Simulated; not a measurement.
# Sb2, r2SCAN: a self-consistent calculation at fixed positions

Program: an electronic-structure code (development build), plane waves with its own PAW datasets. The cell is a known structure type with other elements put in, then strained and with its atoms displaced. It was generated, and needn't be a real material.

## Input

Lengths are in Å, energies in eV and positions fractional. Keys for the starting density, mixing and convergence are left out.

```yaml
crystal:
  lattice:
    - [0.000673, 3.363671, 3.338835]
    - [3.352791, 0.009059, 3.330449]
    - [3.345379, 3.347873, 0.016471]
  atoms:
    - { symbol: Sb, position: [0.265646, 0.267194, 0.220437] }
    - { symbol: Sb, position: [0.013523, 0.993143, 0.992329] }
kpoints:
  mp_grid: { grid: [5, 5, 5], shift: [0.5, 0.0, 0.5] }
magnetization:
  spin_polarized: false
scf:
  occupations: { method: methfessel_paxton, width: 0.0447 }
  lower_state_search: "off"
hamiltonian:
  pseudopotentials: { kind: paw }
  xc: r2scan
basis:
  ecutwfc: 500
```

## Result

- Free energy: -12997.3087 eV per cell, -6498.6543 eV per atom (its zero depends on the PAW datasets)
- Energy extrapolated to zero smearing: -12997.3088 eV per cell
- Valence electrons: 30
- k-points at the start of the run: 63
- Spin: not polarised

Electrons near each atom are the smooth valence density's integral over a sphere (radii in Å: Sb 1.40). The spheres may overlap, only waves up to 11 Å⁻¹ are summed, and the values aren't ionic charges.

| Atom | Electrons |
|---|---|
| Sb 1 | 13.08 |
| Sb 2 | 13.09 |

Long-wave Fourier components of the smooth valence density, as its integral over the cell times exp(-iG·r), in electrons:

| h k l | d, Å | Re | Im |
|---|---|---|---|
| 1 1 1 | 3.869 | 10.8 | 10.7 |
| 1 0 0 | 3.868 | 9.50 | -11.4 |
| 0 1 0 | 3.855 | 9.42 | -10.0 |
| 0 0 1 | 3.844 | 12.5 | -9.86 |
| 1 0 1 | 3.351 | 0.03 | -1.19 |
| 0 1 1 | 3.349 | -0.01 | 0.13 |
| 1 1 0 | 3.326 | 0.20 | 1.57 |
| 1 -1 0 | 2.371 | 14.2 | -0.84 |
| 2 1 1 | 2.370 | 14.1 | -1.40 |
| 1 1 2 | 2.366 | 14.1 | 1.55 |
| 1 2 1 | 2.363 | 14.1 | -0.56 |
| 1 0 -1 | 2.357 | 13.8 | -2.92 |
| 0 1 -1 | 2.352 | 13.8 | -2.08 |
| 2 0 1 | 2.024 | 5.92 | 5.19 |

This state isn't known to be the ground state.
